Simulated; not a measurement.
# CsCdBr3, LDA: a self-consistent calculation at fixed positions

Program: an electronic-structure code (development build), plane waves with its own PAW datasets. The cell is a known structure type with other elements put in, at an estimated volume. It was generated, and needn't be a real material.

## Input

Lengths are in Å, energies in eV and positions fractional. Keys for the starting density, mixing and convergence are left out.

```yaml
crystal:
  lattice:
    - [5.742241, 0.0, 0.0]
    - [0.0, 5.742241, 0.0]
    - [0.0, 0.0, 5.742241]
  atoms:
    - { symbol: Cs, position: [0.0, 0.0, 0.0] }
    - { symbol: Cd, position: [0.5, 0.5, 0.5] }
    - { symbol: Br, position: [0.0, 0.5, 0.5] }
    - { symbol: Br, position: [0.5, 0.0, 0.5] }
    - { symbol: Br, position: [0.5, 0.5, 0.0] }
kpoints:
  mp_grid: { grid: [3, 3, 3], shift: [0.5, 0.5, 0.5] }
magnetization:
  spin_polarized: false
scf:
  occupations: { method: gaussian, width: 0.0111 }
  lower_state_search: "off"
hamiltonian:
  pseudopotentials: { kind: paw }
  xc: lda
basis:
  ecutwfc: 420
```

## Result

- Free energy: -21709.9901 eV per cell, -4341.9980 eV per atom (its zero depends on the PAW datasets)
- Energy extrapolated to zero smearing: -21709.9901 eV per cell
- Valence electrons: 50
- k-points at the start of the run: 4
- Spin: not polarised

Electrons near each atom are the smooth valence density's integral over a sphere (radii in Å: Cs 1.40, Cd 1.40, Br 1.40). The spheres may overlap, only waves up to 11 Å⁻¹ are summed, and the values aren't ionic charges.

| Atom | Electrons |
|---|---|
| Cs 1 | 6.65 |
| Cd 2 | 18.48 |
| Br 3 | 6.01 |
| Br 4 | 6.01 |
| Br 5 | 6.01 |

Long-wave Fourier components of the smooth valence density, as the integral over the cell of the density times exp(-iG·r), in electrons:

| h k l | d, Å | Re | Im |
|---|---|---|---|
| 0 0 1 | 5.742 | -16.7 | 0.00 |
| 0 1 0 | 5.742 | -16.7 | 0.00 |
| 1 0 0 | 5.742 | -16.7 | 0.00 |
| 0 1 1 | 4.060 | 16.0 | 0.00 |
| 0 1 -1 | 4.060 | 16.0 | 0.00 |
| 1 0 1 | 4.060 | 16.0 | 0.00 |
| 1 0 -1 | 4.060 | 16.0 | 0.00 |
| 1 1 0 | 4.060 | 16.0 | 0.00 |
| 1 -1 0 | 4.060 | 16.0 | 0.00 |
| 1 1 1 | 3.315 | -0.49 | 0.00 |
| 1 1 -1 | 3.315 | -0.49 | 0.00 |
| 1 -1 1 | 3.315 | -0.49 | 0.00 |
| 1 -1 -1 | 3.315 | -0.49 | 0.00 |
| 0 0 2 | 2.871 | 23.5 | 0.00 |

This state isn't known to be the ground state.
